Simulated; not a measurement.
# F8Na2Ag2, r2SCAN: a self-consistent calculation at fixed positions

Program: an electronic-structure code (development build), plane waves with its own PAW datasets. The cell is a known structure type with other elements put in, at an estimated volume. It was generated, and needn't be a real material.

## Input

Lengths are in Å, energies in eV and positions fractional. Keys for the starting density, mixing and convergence are left out.

```yaml
crystal:
  lattice:
    - [0.0, 5.631315, 0.0]
    - [5.631315, 0.0, 0.0]
    - [2.815657, 2.815657, -5.236923]
  atoms:
    - { symbol: F, position: [0.812, 0.312, 0.73] }
    - { symbol: F, position: [0.312, 0.458, 0.73] }
    - { symbol: F, position: [0.458, 0.958, 0.73] }
    - { symbol: F, position: [0.958, 0.812, 0.73] }
    - { symbol: F, position: [0.688, 0.542, 0.27] }
    - { symbol: F, position: [0.188, 0.688, 0.27] }
    - { symbol: F, position: [0.042, 0.188, 0.27] }
    - { symbol: F, position: [0.542, 0.042, 0.27] }
    - { symbol: Na, position: [0.25, 0.25, 0.5] }
    - { symbol: Na, position: [0.75, 0.75, 0.5] }
    - { symbol: Ag, position: [0.5, 0.0, 0.0] }
    - { symbol: Ag, position: [0.0, 0.5, 0.0] }
kpoints:
  mp_grid: { grid: [4, 4, 4], shift: [0.0, 0.0, 0.5] }
magnetization:
  spin_polarized: false
scf:
  occupations: { method: methfessel_paxton, width: 0.0257 }
  lower_state_search: "off"
hamiltonian:
  pseudopotentials: { kind: paw }
  xc: r2scan
basis:
  ecutwfc: 500
```

## Result

- Free energy: -24662.2402 eV per cell, -2055.1867 eV per atom (its zero depends on the PAW datasets)
- Energy extrapolated to zero smearing: -24662.2402 eV per cell
- Valence electrons: 112
- k-points at the start of the run: 11
- Spin: not polarised

Electrons near each atom are the smooth valence density's integral over a sphere (radii in Å: F 0.96, Na 1.40, Ag 1.40). The spheres may overlap, only waves up to 11 Å⁻¹ are summed, and the values aren't ionic charges.

| Atom | Electrons |
|---|---|
| F 1 | 6.66 |
| F 2 | 6.66 |
| F 3 | 6.66 |
| F 4 | 6.66 |
| F 5 | 6.66 |
| F 6 | 6.66 |
| F 7 | 6.66 |
| F 8 | 6.66 |
| Na 9 | 8.31 |
| Na 10 | 8.31 |
| Ag 11 | 18.15 |
| Ag 12 | 18.15 |

Long-wave Fourier components of the smooth valence density, as its integral over the cell times exp(-iG·r), in electrons:

| h k l | d, Å | Re | Im |
|---|---|---|---|
| 0 0 1 | 5.237 | 9.81 | 0.00 |
| 1 -1 0 | 3.982 | -24.1 | 0.00 |
| 1 1 1 | 3.982 | -24.1 | 0.00 |
| 1 1 0 | 3.170 | -38.2 | 0.00 |
| 1 -1 1 | 3.170 | -38.2 | 0.00 |
| 1 -1 -1 | 3.170 | -38.2 | 0.00 |
| 1 1 2 | 3.170 | -38.2 | 0.00 |
| 0 2 1 | 2.816 | 11.0 | 0.00 |
| 2 0 1 | 2.816 | 11.0 | 0.00 |
| 0 0 2 | 2.619 | -4.05 | 0.00 |
| 0 2 0 | 2.480 | 11.8 | 0.00 |
| 0 2 2 | 2.480 | 11.8 | 0.00 |
| 2 0 0 | 2.480 | 11.8 | 0.00 |
| 2 0 2 | 2.480 | 11.8 | 0.00 |

This state isn't known to be the ground state.
